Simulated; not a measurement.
# P2Sr3O8, r2SCAN: a self-consistent calculation at fixed positions

Program: an electronic-structure code (development build), plane waves with its own PAW datasets. The cell matches entry 1544727 of the Crystallography Open Database, at 1.023 times its volume per atom.

## Input

Lengths are in Å, energies in eV and positions fractional. Keys for the starting density, mixing and convergence are left out.

```yaml
crystal:
  lattice:
    - [5.431594, 0.0, 0.0]
    - [-2.715797, 4.703905, 0.0]
    - [-2.715797, 1.567968, 6.645769]
  atoms:
    - { symbol: P, position: [0.4065, 0.5935, 0.2195] }
    - { symbol: P, position: [0.5935, 0.4065, 0.7805] }
    - { symbol: Sr, position: [0.0, 0.0, 0.0] }
    - { symbol: Sr, position: [0.20653, 0.79347, 0.61959] }
    - { symbol: Sr, position: [0.79347, 0.20653, 0.38041] }
    - { symbol: O, position: [0.3296, 0.6704, 0.9888] }
    - { symbol: O, position: [0.6704, 0.3296, 0.0112] }
    - { symbol: O, position: [0.2766, 0.7234, 0.2987] }
    - { symbol: O, position: [0.2766, 0.2545, 0.2987] }
    - { symbol: O, position: [0.7455, 0.7234, 0.2987] }
    - { symbol: O, position: [0.7234, 0.2766, 0.7013] }
    - { symbol: O, position: [0.2545, 0.2766, 0.7013] }
    - { symbol: O, position: [0.7234, 0.7455, 0.7013] }
kpoints:
  mp_grid: { grid: [4, 4, 3], shift: [0.0, 0.0, 0.5] }
magnetization:
  spin_polarized: false
scf:
  occupations: { method: gaussian, width: 0.0137 }
  lower_state_search: "off"
hamiltonian:
  pseudopotentials: { kind: paw }
  xc: r2scan
total_charge: 1
basis:
  ecutwfc: 500
```

## Result

- Free energy: -16758.9860 eV per cell, -1289.1528 eV per atom (its zero depends on the PAW datasets)
- Energy extrapolated to zero smearing: -16758.9848 eV per cell
- Valence electrons: 87
- k-points at the start of the run: 17
- Spin: not polarised

Electrons near each atom are the smooth valence density's integral over a sphere (radii in Å: P 1.39, Sr 1.40, O 0.95). The spheres may overlap, only waves up to 11 Å⁻¹ are summed, and the values aren't ionic charges.

| Atom | Electrons |
|---|---|
| P 1 | 9.46 |
| P 2 | 9.46 |
| Sr 3 | 7.98 |
| Sr 4 | 7.99 |
| Sr 5 | 7.99 |
| O 6 | 5.86 |
| O 7 | 5.86 |
| O 8 | 5.86 |
| O 9 | 5.86 |
| O 10 | 5.86 |
| O 11 | 5.86 |
| O 12 | 5.86 |
| O 13 | 5.86 |

Long-wave Fourier components of the smooth valence density, as its integral over the cell times exp(-iG·r), in electrons:

| h k l | d, Å | Re | Im |
|---|---|---|---|
| 0 0 1 | 6.646 | -1.21 | 0.00 |
| 1 0 0 | 4.578 | -3.45 | 0.00 |
| 0 1 0 | 4.578 | -3.45 | 0.00 |
| 1 -1 -1 | 4.578 | -3.45 | 0.00 |
| 0 1 1 | 4.254 | 2.79 | 0.00 |
| 1 0 -1 | 4.254 | 2.79 | 0.00 |
| 1 -1 0 | 4.254 | 2.79 | 0.00 |
| 1 0 1 | 3.421 | -4.46 | 0.00 |
| 0 1 -1 | 3.421 | -4.46 | 0.00 |
| 1 -1 -2 | 3.421 | -4.45 | 0.00 |
| 0 0 2 | 3.323 | -11.6 | 0.00 |
| 0 1 2 | 3.042 | 9.06 | 0.00 |
| 1 0 -2 | 3.042 | 9.06 | 0.00 |
| 1 -1 1 | 3.042 | 9.06 | 0.00 |

This state isn't known to be the ground state.
